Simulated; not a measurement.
# O5YbSr2Re, PBE: a self-consistent calculation at fixed positions

Program: an electronic-structure code (development build), plane waves with its own PAW datasets. The cell is a crystal's, with a point defect. It was generated, and needn't be a real material.

## Input

Lengths are in Å, energies in eV and positions fractional. Keys for the starting density, mixing and convergence are left out.

```yaml
crystal:
  lattice:
    - [0.045898, 4.214273, 4.049]
    - [4.182096, 0.095481, 3.999417]
    - [4.161624, 4.144218, 0.115953]
  atoms:
    - { symbol: O, position: [0.765854, 0.229213, 0.292498] }
    - { symbol: O, position: [0.220261, 0.76185, 0.250986] }
    - { symbol: O, position: [0.239238, 0.777828, 0.762515] }
    - { symbol: O, position: [0.752705, 0.224627, 0.765379] }
    - { symbol: O, position: [0.732691, 0.765149, 0.239183] }
    - { symbol: Yb, position: [0.513259, 0.49158, 0.504878] }
    - { symbol: Sr, position: [0.288425, 0.262331, 0.223013] }
    - { symbol: Sr, position: [0.776704, 0.722336, 0.750051] }
    - { symbol: Re, position: [0.960482, 0.037089, 0.997015] }
kpoints:
  mp_grid: { grid: [4, 4, 4], shift: [0.5, 0.5, 0.0] }
magnetization:
  spin_polarized: false
scf:
  occupations: { method: cold, width: 0.0263 }
  lower_state_search: "off"
hamiltonian:
  pseudopotentials: { kind: paw }
  xc: pbe
total_charge: -1
basis:
  ecutwfc: 420
```

## Result

- Free energy: -34582.1753 eV per cell, -3842.4639 eV per atom (its zero depends on the PAW datasets)
- Energy extrapolated to zero smearing: -34582.1751 eV per cell
- Valence electrons: 90
- k-points at the start of the run: 32
- Spin: not polarised

Electrons near each atom are the smooth valence density's integral over a sphere (radii in Å: O 0.95, Yb 1.40, Sr 1.40, Re 1.40). The spheres may overlap, only waves up to 11 Å⁻¹ are summed, and the values aren't ionic charges.

| Atom | Electrons |
|---|---|
| O 1 | 5.75 |
| O 2 | 5.66 |
| O 3 | 5.68 |
| O 4 | 5.85 |
| O 5 | 5.80 |
| Yb 6 | 22.94 |
| Sr 7 | 8.08 |
| Sr 8 | 8.09 |
| Re 9 | 14.24 |

Long-wave Fourier components of the smooth valence density, as its integral over the cell times exp(-iG·r), in electrons:

| h k l | d, Å | Re | Im |
|---|---|---|---|
| 1 1 1 | 4.811 | -7.98 | 6.85 |
| 1 0 0 | 4.740 | -8.03 | 9.84 |
| 0 1 0 | 4.661 | -7.31 | 1.61 |
| 0 0 1 | 4.628 | -7.69 | -4.23 |
| 0 1 1 | 4.148 | 22.7 | -1.79 |
| 1 0 1 | 4.129 | 21.9 | 0.80 |
| 1 1 0 | 3.963 | 32.5 | 2.22 |
| 1 1 2 | 2.935 | 20.7 | 2.82 |
| 2 1 1 | 2.919 | 27.7 | -6.93 |
| 1 -1 0 | 2.918 | 18.7 | -0.21 |
| 1 2 1 | 2.889 | 28.1 | 1.19 |
| 1 0 -1 | 2.843 | 27.2 | -1.98 |
| 0 1 -1 | 2.803 | 26.7 | 0.26 |
| 2 1 2 | 2.518 | -12.0 | 8.92 |

This state isn't known to be the ground state.
